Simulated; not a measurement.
# Bi8Ti4, PBE: a self-consistent calculation at fixed positions

Program: an electronic-structure code (development build), plane waves with its own PAW datasets. The cell matches entry 2241797 of the Crystallography Open Database, at 1.006 times its volume per atom.

## Input

Lengths are in Å, energies in eV and positions fractional. Keys for the starting density, mixing and convergence are left out.

```yaml
crystal:
  lattice:
    - [-5.777244, 0.0, 0.0]
    - [2.888622, 0.0, 9.763968]
    - [2.888622, 5.168346, 0.0]
  atoms:
    - { symbol: Bi, position: [0.04615, 0.0923, 0.25] }
    - { symbol: Bi, position: [0.20385, 0.4077, 0.25] }
    - { symbol: Bi, position: [0.95385, 0.9077, 0.75] }
    - { symbol: Bi, position: [0.79615, 0.5923, 0.75] }
    - { symbol: Bi, position: [0.4571, 0.25, 0.9142] }
    - { symbol: Bi, position: [0.7929, 0.25, 0.5858] }
    - { symbol: Bi, position: [0.5429, 0.75, 0.0858] }
    - { symbol: Bi, position: [0.2071, 0.75, 0.4142] }
    - { symbol: Ti, position: [0.49898, 0.99796, 0.25] }
    - { symbol: Ti, position: [0.75102, 0.50204, 0.25] }
    - { symbol: Ti, position: [0.50102, 0.00204, 0.75] }
    - { symbol: Ti, position: [0.24898, 0.49796, 0.75] }
kpoints:
  mp_grid: { grid: [4, 2, 4], shift: [0.0, 0.5, 0.5] }
magnetization:
  spin_polarized: false
scf:
  occupations: { method: fermi_dirac }
  lower_state_search: "off"
hamiltonian:
  pseudopotentials: { kind: paw }
  xc: pbe
basis:
  ecutwfc: 420
```

## Result

- Free energy: -109172.9161 eV per cell, -9097.7430 eV per atom (its zero depends on the PAW datasets)
- Energy extrapolated to zero smearing: -109172.8011 eV per cell
- Valence electrons: 168
- k-points at the start of the run: 10
- Spin: not polarised

Electrons near each atom are the smooth valence density's integral over a sphere (radii in Å: Bi 1.40, Ti 1.40). The spheres may overlap, only waves up to 11 Å⁻¹ are summed, and the values aren't ionic charges.

| Atom | Electrons |
|---|---|
| Bi 1 | 12.89 |
| Bi 2 | 12.89 |
| Bi 3 | 12.89 |
| Bi 4 | 12.89 |
| Bi 5 | 12.91 |
| Bi 6 | 12.91 |
| Bi 7 | 12.91 |
| Bi 8 | 12.91 |
| Ti 9 | 10.83 |
| Ti 10 | 10.83 |
| Ti 11 | 10.83 |
| Ti 12 | 10.83 |

Long-wave Fourier components of the smooth valence density, as the integral over the cell of the density times exp(-iG·r), in electrons:

| h k l | d, Å | Re | Im |
|---|---|---|---|
| 1 0 0 | 4.883 | -6.74 | 0.00 |
| 1 0 -1 | 4.883 | -6.74 | 0.00 |
| 1 -1 0 | 4.883 | -6.74 | 0.00 |
| 1 -1 -1 | 4.883 | 6.74 | 0.00 |
| 0 2 0 | 4.882 | 11.2 | 0.00 |
| 0 1 1 | 4.568 | -1.08 | 0.00 |
| 0 1 -1 | 4.568 | 1.08 | 0.00 |
| 1 1 0 | 3.987 | -6.28 | 0.00 |
| 1 1 -1 | 3.987 | 6.28 | 0.00 |
| 1 -2 0 | 3.987 | -6.29 | 0.00 |
| 1 -2 -1 | 3.987 | -6.29 | 0.00 |
| 1 2 0 | 3.088 | 15.0 | 0.00 |
| 1 2 -1 | 3.088 | 15.0 | 0.00 |
| 1 -3 0 | 3.088 | 15.0 | 0.00 |

This state isn't known to be the ground state.
